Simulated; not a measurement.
# Zn2As2Ca, PBEsol: a self-consistent calculation at fixed positions

Program: an electronic-structure code (development build), plane waves with its own PAW datasets. The cell is a known structure type with other elements put in, at an estimated volume. It was generated, and needn't be a real material.

## Input

Lengths are in Å, energies in eV and positions fractional. Keys for the starting density, mixing and convergence are left out.

```yaml
crystal:
  lattice:
    - [2.095151, 3.628907, 0.0]
    - [-2.095151, 3.628907, 0.0]
    - [0.0, 0.0, 7.093833]
  atoms:
    - { symbol: Zn, position: [0.3333, 0.3334, 0.6318] }
    - { symbol: Zn, position: [0.6667, 0.6666, 0.3682] }
    - { symbol: As, position: [0.3333, 0.3334, 0.2606] }
    - { symbol: As, position: [0.6667, 0.6666, 0.7394] }
    - { symbol: Ca, position: [0.0, 0.0, 0.0] }
kpoints:
  mp_grid: { grid: [5, 5, 3], shift: [0.0, 0.0, 0.0] }
magnetization:
  spin_polarized: false
scf:
  occupations: { method: cold, width: 0.0546 }
  lower_state_search: "off"
hamiltonian:
  pseudopotentials: { kind: paw }
  xc: pbesol
basis:
  ecutwfc: 420
```

## Result

- Free energy: -17984.7328 eV per cell, -3596.9466 eV per atom (its zero depends on the PAW datasets)
- Energy extrapolated to zero smearing: -17984.7328 eV per cell
- Valence electrons: 64
- k-points at the start of the run: 24
- Spin: not polarised

Electrons near each atom are the smooth valence density's integral over a sphere (radii in Å: Zn 1.40, As 1.40, Ca 1.40). The spheres may overlap, only waves up to 11 Å⁻¹ are summed, and the values aren't ionic charges.

| Atom | Electrons |
|---|---|
| Zn 1 | 11.28 |
| Zn 2 | 11.28 |
| As 3 | 14.23 |
| As 4 | 14.23 |
| Ca 5 | 8.39 |

Long-wave Fourier components of the smooth valence density, as its integral over the cell times exp(-iG·r), in electrons:

| h k l | d, Å | Re | Im |
|---|---|---|---|
| 0 0 1 | 7.094 | -8.15 | 0.00 |
| 0 1 0 | 3.629 | -14.1 | 0.00 |
| 1 1 0 | 3.629 | -14.1 | 0.00 |
| 1 0 0 | 3.629 | -14.1 | 0.00 |
| 0 0 2 | 3.547 | -17.4 | 0.00 |
| 0 1 1 | 3.231 | 5.37 | 0.00 |
| 0 1 -1 | 3.231 | 19.7 | 0.00 |
| 1 1 1 | 3.231 | 19.6 | 0.00 |
| 1 1 -1 | 3.231 | 5.36 | 0.00 |
| 1 0 1 | 3.231 | 5.36 | 0.00 |
| 1 0 -1 | 3.231 | 19.6 | 0.00 |
| 0 1 2 | 2.537 | 3.19 | 0.00 |
| 0 1 -2 | 2.537 | 25.4 | 0.00 |
| 1 0 2 | 2.537 | 3.18 | 0.00 |

This state isn't known to be the ground state.
